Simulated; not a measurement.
# V2Te2, PBE +U: a self-consistent calculation at fixed positions

Program: an electronic-structure code (development build), plane waves with its own PAW datasets. The cell is a known structure type with other elements put in, at an estimated volume. It was generated, and needn't be a real material.

## Input

Lengths are in Å, energies in eV and positions fractional. Keys for the starting density, mixing and convergence are left out.

```yaml
crystal:
  lattice:
    - [2.92331655, 2.92331655, 0.0]
    - [-2.92331655, 2.92331655, 0.0]
    - [0.0, 0.0, 5.8466331]
  atoms:
    - { symbol: V, position: [0.0, 0.0, 0.0], spin: 3.0 }
    - { symbol: V, position: [0.5, 0.5, 0.5], spin: 3.0 }
    - { symbol: Te, position: [0.0, 0.0, 0.5] }
    - { symbol: Te, position: [0.5, 0.5, 0.0] }
kpoints:
  mp_grid: { grid: [4, 4, 3], shift: [0.5, 0.5, 0.5] }
magnetization:
  spin_polarized: true
scf:
  occupations: { method: fermi_dirac }
hamiltonian:
  pseudopotentials: { kind: paw }
  xc: pbe
  hubbard:
    projectors: all-electron-ortho-atomic
    sites: [{ species: V, l: d, u_eff: 4.35 }]
basis:
  ecutwfc: 420
```

## Result

- Free energy: -19781.5038 eV per cell, -4945.3759 eV per atom (its zero depends on the PAW datasets)
- Energy extrapolated to zero smearing: -19781.5037 eV per cell
- Valence electrons: 58
- k-points at the start of the run: 6
- Spin: collinear
- Total spin moment of the cell: about 6.0 μB

Electrons near each atom are the smooth valence density's integral over a sphere (radii in Å: V 1.40, Te 1.40). The spheres may overlap, only waves up to 11 Å⁻¹ are summed, and the values aren't ionic charges. The spin moments are the program's own, from other spheres that don't overlap.

| Atom | Electrons | Spin moment, μB |
|---|---|---|
| V 1 | 11.70 | 2.76 |
| V 2 | 11.70 | 2.76 |
| Te 3 | 14.28 | -0.08 |
| Te 4 | 14.28 | -0.08 |

Long-wave Fourier components of the smooth valence density, as the integral over the cell of the density times exp(-iG·r), in electrons:

| h k l | d, Å | Re | Im |
|---|---|---|---|
| 0 1 1 | 3.376 | -2.84 | 0.00 |
| 0 1 -1 | 3.376 | -2.84 | 0.00 |
| 1 0 1 | 3.376 | -2.84 | 0.00 |
| 1 0 -1 | 3.376 | -2.84 | 0.00 |
| 0 0 2 | 2.923 | 34.7 | 0.00 |
| 1 1 0 | 2.923 | 34.7 | 0.00 |
| 1 -1 0 | 2.923 | 34.7 | 0.00 |
| 0 2 0 | 2.067 | 24.5 | 0.00 |
| 2 0 0 | 2.067 | 24.5 | 0.00 |
| 1 1 2 | 2.067 | 24.5 | 0.00 |
| 1 1 -2 | 2.067 | 24.5 | 0.00 |
| 1 -1 2 | 2.067 | 24.5 | 0.00 |
| 1 -1 -2 | 2.067 | 24.5 | 0.00 |
| 0 2 2 | 1.688 | 18.7 | 0.00 |

This state isn't known to be the ground state.
